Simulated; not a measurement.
# I4Si4Pd4, PBE: a self-consistent calculation at fixed positions

Program: an electronic-structure code (development build), plane waves with its own PAW datasets. The cell is a known structure type with other elements put in, then strained and with its atoms displaced. It was generated, and needn't be a real material.

## Input

Lengths are in Å, energies in eV and positions fractional. Keys for the starting density, mixing and convergence are left out.

```yaml
crystal:
  lattice:
    - [7.491594, 0.095457, 0.015002]
    - [0.056286, 4.445087, -0.04676]
    - [0.017274, -0.091312, 9.108814]
  atoms:
    - { symbol: I, position: [0.022974, 0.258412, 0.176271] }
    - { symbol: I, position: [0.48389, 0.766509, 0.683052] }
    - { symbol: I, position: [0.492575, 0.278829, 0.31338] }
    - { symbol: I, position: [0.95534, 0.758976, 0.802136] }
    - { symbol: Si, position: [0.749891, 0.231065, 0.652377] }
    - { symbol: Si, position: [0.727393, 0.782961, 0.108761] }
    - { symbol: Si, position: [0.264227, 0.27364, 0.869268] }
    - { symbol: Si, position: [0.229843, 0.769658, 0.346033] }
    - { symbol: Pd, position: [0.159668, 0.257641, 0.55019] }
    - { symbol: Pd, position: [0.369537, 0.754844, 0.056708] }
    - { symbol: Pd, position: [0.635246, 0.21268, 0.957272] }
    - { symbol: Pd, position: [0.851613, 0.734588, 0.443382] }
kpoints:
  mp_grid: { grid: [3, 4, 2], shift: [0.0, 0.5, 0.5] }
magnetization:
  spin_polarized: false
scf:
  occupations: { method: fermi_dirac }
  lower_state_search: "off"
hamiltonian:
  pseudopotentials: { kind: paw }
  xc: pbe
basis:
  ecutwfc: 420
```

## Result

- Free energy: -60480.5889 eV per cell, -5040.0491 eV per atom (its zero depends on the PAW datasets)
- Energy extrapolated to zero smearing: -60480.5045 eV per cell
- Valence electrons: 156
- k-points at the start of the run: 12
- Spin: not polarised

Electrons near each atom are the smooth valence density's integral over a sphere (radii in Å: I 1.40, Si 1.40, Pd 1.40). The spheres may overlap, only waves up to 11 Å⁻¹ are summed, and the values aren't ionic charges.

| Atom | Electrons |
|---|---|
| I 1 | 14.98 |
| I 2 | 15.01 |
| I 3 | 15.00 |
| I 4 | 14.99 |
| Si 5 | 2.75 |
| Si 6 | 2.85 |
| Si 7 | 2.70 |
| Si 8 | 2.77 |
| Pd 9 | 16.95 |
| Pd 10 | 17.03 |
| Pd 11 | 17.09 |
| Pd 12 | 16.93 |

Long-wave Fourier components of the smooth valence density, as its integral over the cell times exp(-iG·r), in electrons:

| h k l | d, Å | Re | Im |
|---|---|---|---|
| 0 0 1 | 9.107 | 0.85 | -1.08 |
| 1 0 0 | 7.490 | -4.47 | -0.55 |
| 1 0 1 | 5.797 | -19.9 | 3.49 |
| 1 0 -1 | 5.773 | -11.3 | 2.16 |
| 0 0 2 | 4.554 | 9.35 | -4.08 |
| 0 1 0 | 4.443 | 1.44 | 0.47 |
| 0 1 -1 | 4.026 | 27.8 | -6.48 |
| 0 1 1 | 3.961 | -16.5 | 3.54 |
| 1 0 2 | 3.898 | -26.1 | 0.98 |
| 1 0 -2 | 3.884 | 20.5 | -0.26 |
| 1 1 0 | 3.865 | -9.45 | 2.34 |
| 1 -1 0 | 3.779 | 4.23 | 2.49 |
| 2 0 0 | 3.745 | 26.2 | 6.61 |
| 1 1 -1 | 3.578 | 32.8 | 3.44 |

This state isn't known to be the ground state.
